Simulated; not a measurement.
# Ge2Fe2Dy, PBE: a self-consistent calculation at fixed positions

Program: an electronic-structure code (development build), plane waves with its own PAW datasets. The cell is a slab in vacuum. It was generated, and needn't be a real material.

## Input

Lengths are in Å, energies in eV and positions fractional. Keys for the starting density, mixing and convergence are left out.

```yaml
crystal:
  lattice:
    - [4.067281, 0.0, 0.0]
    - [2.020249, 5.635578, 0.0]
    - [0.0, 0.0, 16.290007]
  atoms:
    - { symbol: Ge, position: [0.330879, 0.371398, 0.116676] }
    - { symbol: Ge, position: [0.527794, 0.952398, 0.18001] }
    - { symbol: Fe, position: [0.70758, 0.59028, 0.090064] }
    - { symbol: Fe, position: [0.177641, 0.717233, 0.210352] }
    - { symbol: Dy, position: [0.015292, 0.022837, 0.025714] }
kpoints:
  mp_grid: { grid: [5, 3, 1], shift: [0.5, 0.5, 0.0] }
magnetization:
  spin_polarized: false
scf:
  occupations: { method: fermi_dirac }
  lower_state_search: "off"
hamiltonian:
  pseudopotentials: { kind: paw }
  xc: pbe
basis:
  ecutwfc: 420
```

## Result

- Free energy: -28148.7250 eV per cell, -5629.7450 eV per atom (its zero depends on the PAW datasets)
- Energy extrapolated to zero smearing: -28148.1658 eV per cell
- Valence electrons: 80
- k-points at the start of the run: 8
- Spin: not polarised

Electrons near each atom are the smooth valence density's integral over a sphere (radii in Å: Ge 1.40, Fe 1.40, Dy 1.40). The spheres may overlap, only waves up to 11 Å⁻¹ are summed, and the values aren't ionic charges.

| Atom | Electrons |
|---|---|
| Ge 1 | 13.06 |
| Ge 2 | 12.98 |
| Fe 3 | 15.48 |
| Fe 4 | 15.36 |
| Dy 5 | 17.81 |

Long-wave Fourier components of the smooth valence density, as its integral over the cell times exp(-iG·r), in electrons:

| h k l | d, Å | Re | Im |
|---|---|---|---|
| 0 0 1 | 16.290 | 52.7 | -48.7 |
| 0 0 2 | 8.145 | 3.59 | -50.3 |
| 0 1 0 | 5.636 | 4.89 | 14.1 |
| 0 0 3 | 5.430 | -15.7 | -18.7 |
| 0 1 1 | 5.326 | 18.5 | 4.13 |
| 0 1 -1 | 5.326 | -10.5 | 1.03 |
| 0 1 2 | 4.634 | 11.0 | -7.68 |
| 0 1 -2 | 4.634 | -2.29 | -20.0 |
| 0 0 4 | 4.072 | -2.32 | 0.42 |
| 0 1 3 | 3.910 | -0.13 | 0.76 |
| 0 1 -3 | 3.910 | 21.0 | -20.7 |
| 1 0 0 | 3.829 | 0.68 | -8.07 |
| 1 1 0 | 3.823 | 6.44 | 1.06 |
| 1 0 1 | 3.727 | -4.96 | 7.11 |

This state isn't known to be the ground state.
